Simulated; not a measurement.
# N5P3, HSE06: a self-consistent calculation at fixed positions

Program: an electronic-structure code (development build), plane waves with its own PAW datasets. The cell is strained, with displaced atoms. It was generated, and needn't be a real material.

## Input

Lengths are in Å, energies in eV and positions fractional. Keys for the starting density, mixing and convergence are left out.

```yaml
crystal:
  lattice:
    - [-0.043075, 2.560318, 0.025527]
    - [0.029143, 0.042986, 4.294054]
    - [6.379907, 1.152574, -2.091638]
  atoms:
    - { symbol: "N", position: [0.096506, 0.972353, 0.785486] }
    - { symbol: "N", position: [0.914866, 0.141635, 0.197328] }
    - { symbol: "N", position: [0.528434, 0.537024, 0.019308] }
    - { symbol: P, position: [0.593639, 0.777995, 0.630092] }
    - { symbol: P, position: [0.319323, 0.113707, 0.345224] }
    - { symbol: P, position: [0.048815, 0.301477, 0.002538] }
    - { symbol: "N", position: [0.83662, 0.919756, 0.484539] }
    - { symbol: "N", position: [0.22971, 0.499248, 0.56125] }
kpoints:
  mp_grid: { grid: [5, 3, 2], shift: [0, 0, 0] }
magnetization:
  spin_polarized: false
scf:
  occupations: { method: fermi_dirac, width: 0.0145 }
hamiltonian:
  pseudopotentials: { kind: paw }
  xc: hse06
basis:
  ecutwfc: 420
```

## Result

The hybrid ran on the mesh above. Its free energy and density were then corrected to a 7×5×3 mesh, by adding the change that a PBE run showed between the two meshes.

- Free energy: -4184.1755 eV per cell, -523.0219 eV per atom (its zero depends on the PAW datasets)
- Valence electrons: 40
- k-points at the start of the run: 16
- Spin: not polarised

Electrons near each atom are the smooth valence density's integral over a sphere (radii in Å: N 1.02, P 1.39). The spheres may overlap, only waves up to 11 Å⁻¹ are summed, and the values aren't ionic charges.

| Atom | Electrons |
|---|---|
| N 1 | 5.55 |
| N 2 | 5.62 |
| N 3 | 5.35 |
| P 4 | 9.28 |
| P 5 | 6.96 |
| P 6 | 7.68 |
| N 7 | 5.63 |
| N 8 | 5.43 |

Long-wave Fourier components of the smooth valence density, as its integral over the cell times exp(-iG·r), in electrons:

| h k l | d, Å | Re | Im |
|---|---|---|---|
| 0 0 1 | 6.413 | -2.79 | 0.55 |
| 0 1 0 | 4.088 | 3.62 | -1.04 |
| 0 1 -1 | 4.054 | 2.33 | -3.99 |
| 0 0 2 | 3.206 | 4.66 | -3.58 |
| 0 1 1 | 3.051 | -8.07 | -4.32 |
| 0 1 -2 | 3.009 | -8.89 | -1.93 |
| 1 0 0 | 2.526 | 3.74 | -0.66 |
| 1 0 1 | 2.493 | 1.82 | 0.56 |
| 1 0 -1 | 2.229 | -5.02 | 0.47 |
| 1 1 0 | 2.218 | 5.54 | 1.00 |
| 0 1 2 | 2.216 | -6.50 | 5.77 |
| 0 1 -3 | 2.189 | -7.41 | 3.28 |
| 1 -1 1 | 2.179 | 3.32 | -1.90 |
| 1 0 2 | 2.164 | -3.70 | 1.55 |

This state isn't known to be the ground state.
